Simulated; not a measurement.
# H4Cl4O11Mo2BaB2Cu, r2SCAN: a self-consistent calculation at fixed positions

Program: an electronic-structure code (development build), plane waves with its own PAW datasets. The cell is a stack of two films. It was generated, and needn't be a real material.

## Input

Lengths are in Å, energies in eV and positions fractional. Keys for the starting density, mixing and convergence are left out.

```yaml
crystal:
  lattice:
    - [3.792682, -0.081315, 0.046397]
    - [0.190279, -9.20438, 0.124897]
    - [0.130637, -0.150281, 10.677535]
  atoms:
    - { symbol: H, position: [0.104288, 0.606578, 0.438891] }
    - { symbol: H, position: [0.67117, 0.876681, 0.123506] }
    - { symbol: H, position: [0.127875, 0.37957, 0.437804] }
    - { symbol: H, position: [0.663654, 0.115335, 0.125296] }
    - { symbol: Cl, position: [0.136622, 0.732921, 0.53717] }
    - { symbol: Cl, position: [0.654611, 0.737318, 0.223167] }
    - { symbol: Cl, position: [0.130114, 0.241224, 0.539754] }
    - { symbol: Cl, position: [0.659384, 0.244215, 0.22824] }
    - { symbol: O, position: [0.639565, 0.499062, 0.553324] }
    - { symbol: O, position: [0.155125, 0.991104, 0.226782] }
    - { symbol: O, position: [0.167186, 0.495947, 0.099626] }
    - { symbol: O, position: [0.626506, 0.989723, 0.409305] }
    - { symbol: O, position: [0.146198, 0.493895, 0.363025] }
    - { symbol: O, position: [0.635108, 0.991265, 0.043496] }
    - { symbol: Mo, position: [0.225208, 0.497406, 0.573866], spin: 0.26 }
    - { symbol: Mo, position: [0.569054, 0.988984, 0.260157], spin: 0.26 }
    - { symbol: Ba, position: [0.53295, 0.476134, 0.818907] }
    - { symbol: B, position: [0.148953, 0.16349, 0.925422] }
    - { symbol: B, position: [0.90946, 0.160062, 0.716068] }
    - { symbol: O, position: [0.041477, 0.233166, 0.814938] }
    - { symbol: O, position: [0.232931, 0.748696, 0.705322] }
    - { symbol: O, position: [0.780246, 0.737163, 0.931079] }
    - { symbol: O, position: [0.10039, 0.025496, 0.942083] }
    - { symbol: O, position: [0.926921, 0.016162, 0.697842] }
    - { symbol: Cu, position: [0.035267, 0.889756, 0.818143], spin: 2.0 }
kpoints:
  mp_grid: { grid: [5, 2, 2], shift: [0.0, 0.0, 0.5] }
magnetization:
  spin_polarized: true
scf:
  occupations: { method: fermi_dirac }
  lower_state_search: "off"
hamiltonian:
  pseudopotentials: { kind: paw }
  xc: r2scan
basis:
  ecutwfc: 500
```

## Result

- Free energy: -33477.8992 eV per cell, -1339.1160 eV per atom (its zero depends on the PAW datasets)
- Valence electrons: 161
- Spin: collinear
- Total spin moment of the cell: about 3.7 μB

Electrons near each atom are the smooth valence density's integral over a sphere (radii in Å: H 0.66, Cl 1.28, O 0.95, Mo 1.40, Ba 1.40, B 1.15, Cu 1.40). The spheres may overlap, only waves up to 11 Å⁻¹ are summed, and the values aren't ionic charges. The spin moments are the program's own, from other spheres that don't overlap.

| Atom | Electrons | Spin moment, μB |
|---|---|---|
| H 1 | 0.71 | 0.01 |
| H 2 | 0.67 | 0.00 |
| H 3 | 0.68 | 0.00 |
| H 4 | 0.63 | 0.00 |
| Cl 5 | 6.53 | 0.08 |
| Cl 6 | 6.24 | 0.01 |
| Cl 7 | 6.31 | 0.00 |
| Cl 8 | 6.24 | 0.00 |
| O 9 | 6.01 | 0.02 |
| O 10 | 5.94 | 0.00 |
| O 11 | 5.16 | 1.48 |
| O 12 | 5.85 | 0.00 |
| O 13 | 5.53 | 0.10 |
| O 14 | 5.51 | -0.11 |
| Mo 15 | 14.12 | 0.12 |
| Mo 16 | 14.70 | -0.01 |
| Ba 17 | 7.37 | 0.02 |
| B 18 | 4.52 | -0.11 |
| B 19 | 4.36 | 0.01 |
| O 20 | 6.04 | -0.03 |
| O 21 | 5.56 | 0.47 |
| O 22 | 5.33 | 0.95 |
| O 23 | 5.88 | 0.01 |
| O 24 | 5.89 | 0.01 |
| Cu 25 | 19.33 | 0.56 |

Long-wave Fourier components of the smooth valence density, as its integral over the cell times exp(-iG·r), in electrons:

| h k l | d, Å | Re | Im |
|---|---|---|---|
| 0 0 1 | 10.672 | -3.83 | 14.2 |
| 0 1 0 | 9.196 | 19.3 | 11.6 |
| 0 1 1 | 7.061 | 18.3 | -2.92 |
| 0 1 -1 | 6.876 | 32.0 | 10.9 |
| 0 0 2 | 5.336 | -18.3 | 5.14 |
| 0 1 2 | 4.670 | -30.2 | 13.3 |
| 0 2 0 | 4.598 | 33.9 | 11.3 |
| 0 1 -2 | 4.562 | -22.2 | -21.5 |
| 0 2 1 | 4.264 | -12.7 | -6.62 |
| 0 2 -1 | 4.182 | 4.69 | 16.1 |
| 1 0 0 | 3.789 | 20.5 | -10.6 |
| 1 0 1 | 3.598 | 18.4 | 43.8 |
| 0 0 3 | 3.557 | -20.3 | 17.4 |
| 1 1 0 | 3.556 | 8.57 | 19.3 |

This state isn't known to be the ground state.
